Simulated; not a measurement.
# Se6Na6Cu6, PBE: a self-consistent calculation at fixed positions

Program: an electronic-structure code (development build), plane waves with its own PAW datasets. The cell is a slab in vacuum. It was generated, and needn't be a real material.

## Input

Lengths are in Å, energies in eV and positions fractional. Keys for the starting density, mixing and convergence are left out.

```yaml
crystal:
  lattice:
    - [4.18452, 0.0, 0.0]
    - [0.098511, -6.926988, 0.0]
    - [0.0, 0.0, 28.86543834]
  atoms:
    - { symbol: Se, position: [0.236254, 0.710466, 0.3204401] }
    - { symbol: Se, position: [0.252309, 0.748563, 0.46711959] }
    - { symbol: Se, position: [0.223063, 0.695019, 0.61424797] }
    - { symbol: Se, position: [0.747794, 0.281445, 0.3970028] }
    - { symbol: Se, position: [0.747347, 0.298709, 0.54191378] }
    - { symbol: Se, position: [0.760988, 0.266921, 0.67931884] }
    - { symbol: Na, position: [0.239655, 0.142745, 0.32184239] }
    - { symbol: Na, position: [0.264097, 0.134397, 0.46837663] }
    - { symbol: Na, position: [0.249516, 0.136122, 0.60599803] }
    - { symbol: Na, position: [0.748479, 0.860979, 0.39969457] }
    - { symbol: Na, position: [0.694647, 0.821324, 0.53497805] }
    - { symbol: Na, position: [0.85539, 0.826596, 0.67975614] }
    - { symbol: Cu, position: [0.748652, 0.496717, 0.31841509] }
    - { symbol: Cu, position: [0.736102, 0.502558, 0.4660024] }
    - { symbol: Cu, position: [0.708073, 0.475279, 0.61185983] }
    - { symbol: Cu, position: [0.221113, 0.479093, 0.40096088] }
    - { symbol: Cu, position: [0.214087, 0.524924, 0.53963921] }
    - { symbol: Cu, position: [0.240512, 0.525117, 0.68158491] }
kpoints:
  mp_grid: { grid: [4, 3, 1], shift: [0.0, 0.5, 0.0] }
magnetization:
  spin_polarized: false
scf:
  occupations: { method: fermi_dirac }
hamiltonian:
  pseudopotentials: { kind: paw }
  xc: pbe
basis:
  ecutwfc: 420
```

## Result

- Free energy: -81491.1241 eV per cell, -4527.2847 eV per atom (its zero depends on the PAW datasets)
- Energy extrapolated to zero smearing: -81491.0910 eV per cell
- Valence electrons: 264
- k-points at the start of the run: 7
- Spin: not polarised

Electrons near each atom are the smooth valence density's integral over a sphere (radii in Å: Se 1.40, Na 1.40, Cu 1.40). The spheres may overlap, only waves up to 11 Å⁻¹ are summed, and the values aren't ionic charges.

| Atom | Electrons |
|---|---|
| Se 1 | 14.95 |
| Se 2 | 15.11 |
| Se 3 | 15.23 |
| Se 4 | 15.11 |
| Se 5 | 15.13 |
| Se 6 | 14.95 |
| Na 7 | 8.19 |
| Na 8 | 8.33 |
| Na 9 | 8.26 |
| Na 10 | 8.25 |
| Na 11 | 8.30 |
| Na 12 | 8.34 |
| Cu 13 | 18.23 |
| Cu 14 | 18.40 |
| Cu 15 | 18.61 |
| Cu 16 | 18.38 |
| Cu 17 | 18.44 |
| Cu 18 | 18.37 |

Long-wave Fourier components of the smooth valence density, as its integral over the cell times exp(-iG·r), in electrons:

| h k l | d, Å | Re | Im |
|---|---|---|---|
| 0 0 1 | 28.865 | -191 | 4.08 |
| 0 0 2 | 14.433 | 42.5 | -4.40 |
| 0 0 3 | 9.622 | 51.6 | 0.12 |
| 0 0 4 | 7.216 | -37.3 | 6.07 |
| 0 1 0 | 6.927 | -95.9 | 2.37 |
| 0 1 1 | 6.736 | 73.5 | -4.76 |
| 0 1 -1 | 6.736 | 64.2 | 2.15 |
| 0 1 2 | 6.245 | -14.2 | 5.85 |
| 0 1 -2 | 6.245 | -12.9 | -5.40 |
| 0 0 5 | 5.773 | -20.9 | -9.79 |
| 0 1 3 | 5.622 | -28.2 | -7.90 |
| 0 1 -3 | 5.622 | -13.6 | 2.71 |
| 0 1 4 | 4.997 | 20.9 | 10.8 |
| 0 1 -4 | 4.997 | 9.05 | 5.93 |

This state isn't known to be the ground state.
